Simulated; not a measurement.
# Te2Rh2Tb, r2SCAN: a self-consistent calculation at fixed positions

Program: an electronic-structure code (development build), plane waves with its own PAW datasets. The cell is a known structure type with other elements put in, at an estimated volume. It was generated, and needn't be a real material.

## Input

Lengths are in Å, energies in eV and positions fractional. Keys for the starting density, mixing and convergence are left out.

```yaml
crystal:
  lattice:
    - [0.0, 4.573752, 0.0]
    - [4.573752, 0.0, 0.0]
    - [2.286876, 2.286876, -5.626621]
  atoms:
    - { symbol: Te, position: [0.372, 0.372, 0.256] }
    - { symbol: Te, position: [0.628, 0.628, 0.744] }
    - { symbol: Rh, position: [0.75, 0.25, 0.5] }
    - { symbol: Rh, position: [0.25, 0.75, 0.5] }
    - { symbol: Tb, position: [0.0, 0.0, 0.0] }
kpoints:
  mp_grid: { grid: [4, 4, 3], shift: [0.5, 0.5, 0.0] }
magnetization:
  spin_polarized: false
scf:
  occupations: { method: fermi_dirac }
hamiltonian:
  pseudopotentials: { kind: paw }
  xc: r2scan
basis:
  ecutwfc: 500
```

## Result

- Free energy: -36774.3231 eV per cell, -7354.8646 eV per atom (its zero depends on the PAW datasets)
- Energy extrapolated to zero smearing: -36774.1865 eV per cell
- Valence electrons: 85
- k-points at the start of the run: 24 (the crystal's symmetry wasn't imposed)
- Spin: not polarised

Electrons near each atom are the smooth valence density's integral over a sphere (radii in Å: Te 1.40, Rh 1.40, Tb 1.40). The spheres may overlap, only waves up to 11 Å⁻¹ are summed, and the values aren't ionic charges.

| Atom | Electrons |
|---|---|
| Te 1 | 14.23 |
| Te 2 | 14.23 |
| Rh 3 | 16.29 |
| Rh 4 | 16.29 |
| Tb 5 | 16.66 |

Long-wave Fourier components of the smooth valence density, as its integral over the cell times exp(-iG·r), in electrons:

| h k l | d, Å | Re | Im |
|---|---|---|---|
| 0 0 1 | 5.627 | -14.7 | 0.00 |
| 0 1 0 | 4.237 | -2.24 | 0.00 |
| 0 1 1 | 4.237 | -2.24 | 0.00 |
| 1 0 0 | 4.237 | -2.24 | 0.00 |
| 1 0 1 | 4.237 | -2.24 | 0.00 |
| 1 1 1 | 3.234 | 9.22 | 0.00 |
| 1 -1 0 | 3.234 | 9.22 | 0.00 |
| 0 1 2 | 2.900 | 24.8 | 0.00 |
| 0 1 -1 | 2.900 | 24.8 | 0.00 |
| 1 0 2 | 2.900 | 24.8 | 0.00 |
| 1 0 -1 | 2.900 | 24.8 | 0.00 |
| 0 0 2 | 2.813 | 13.6 | 0.00 |
| 1 1 0 | 2.804 | 30.7 | 0.00 |
| 1 1 2 | 2.804 | 30.7 | 0.00 |

This state isn't known to be the ground state.
